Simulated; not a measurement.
# O8S2Cd2, PBE: a self-consistent calculation at fixed positions

Program: an electronic-structure code (development build), plane waves with its own PAW datasets. The cell matches entry 8103529 of the Crystallography Open Database, at 0.979 times its volume per atom.

## Input

Lengths are in Å, energies in eV and positions fractional. Keys for the starting density, mixing and convergence are left out.

```yaml
crystal:
  lattice:
    - [4.664728, 0.0, 0.0]
    - [0.0, 4.685479, 0.0]
    - [0.0, 0.0, 6.511079]
  atoms:
    - { symbol: O, position: [0.36, 0.6703, 0.0] }
    - { symbol: O, position: [0.64, 0.1703, 0.5] }
    - { symbol: S, position: [0.6657, 0.7306, 0.0] }
    - { symbol: S, position: [0.3343, 0.2306, 0.5] }
    - { symbol: O, position: [0.7009, 0.0421, 0.0] }
    - { symbol: O, position: [0.2991, 0.5421, 0.5] }
    - { symbol: Cd, position: [0.14161, 0.25, 0.0] }
    - { symbol: Cd, position: [0.85839, 0.75, 0.5] }
    - { symbol: O, position: [0.8052, 0.6013, 0.1798] }
    - { symbol: O, position: [0.8052, 0.6013, 0.8202] }
    - { symbol: O, position: [0.1948, 0.1013, 0.6798] }
    - { symbol: O, position: [0.1948, 0.1013, 0.3202] }
kpoints:
  mp_grid: { grid: [4, 4, 3], shift: [0.0, 0.0, 0.0] }
magnetization:
  spin_polarized: false
scf:
  occupations: { method: cold, width: 0.0557 }
  lower_state_search: "off"
hamiltonian:
  pseudopotentials: { kind: paw }
  xc: pbe
basis:
  ecutwfc: 420
```

## Result

- Free energy: -22848.4095 eV per cell, -1904.0341 eV per atom (its zero depends on the PAW datasets)
- Energy extrapolated to zero smearing: -22848.4095 eV per cell
- Valence electrons: 100
- k-points at the start of the run: 18
- Spin: not polarised

Electrons near each atom are the smooth valence density's integral over a sphere (radii in Å: O 0.95, S 1.32, Cd 1.40). The spheres may overlap, only waves up to 11 Å⁻¹ are summed, and the values aren't ionic charges.

| Atom | Electrons |
|---|---|
| O 1 | 5.99 |
| O 2 | 5.99 |
| S 3 | 10.45 |
| S 4 | 10.45 |
| O 5 | 5.96 |
| O 6 | 5.96 |
| Cd 7 | 18.61 |
| Cd 8 | 18.61 |
| O 9 | 5.98 |
| O 10 | 5.98 |
| O 11 | 5.98 |
| O 12 | 5.98 |

Long-wave Fourier components of the smooth valence density, as its integral over the cell times exp(-iG·r), in electrons:

| h k l | d, Å | Re | Im |
|---|---|---|---|
| 1 0 0 | 4.665 | 14.1 | 0.00 |
| 0 1 1 | 3.803 | -2.80 | -12.9 |
| 0 1 -1 | 3.803 | -2.80 | -12.9 |
| 1 0 1 | 3.792 | 0.00 | -8.34 |
| 1 0 -1 | 3.792 | 0.00 | -8.34 |
| 1 1 0 | 3.306 | -28.3 | -2.63 |
| 1 -1 0 | 3.306 | 28.3 | -2.63 |
| 0 0 2 | 3.256 | 40.0 | 0.00 |
| 1 1 1 | 2.948 | -1.71 | -21.6 |
| 1 1 -1 | 2.948 | -1.71 | -21.6 |
| 1 -1 1 | 2.948 | -1.71 | 21.6 |
| 1 -1 -1 | 2.948 | -1.71 | 21.6 |
| 1 0 2 | 2.670 | 2.45 | 0.00 |
| 1 0 -2 | 2.670 | 2.45 | 0.00 |

This state isn't known to be the ground state.
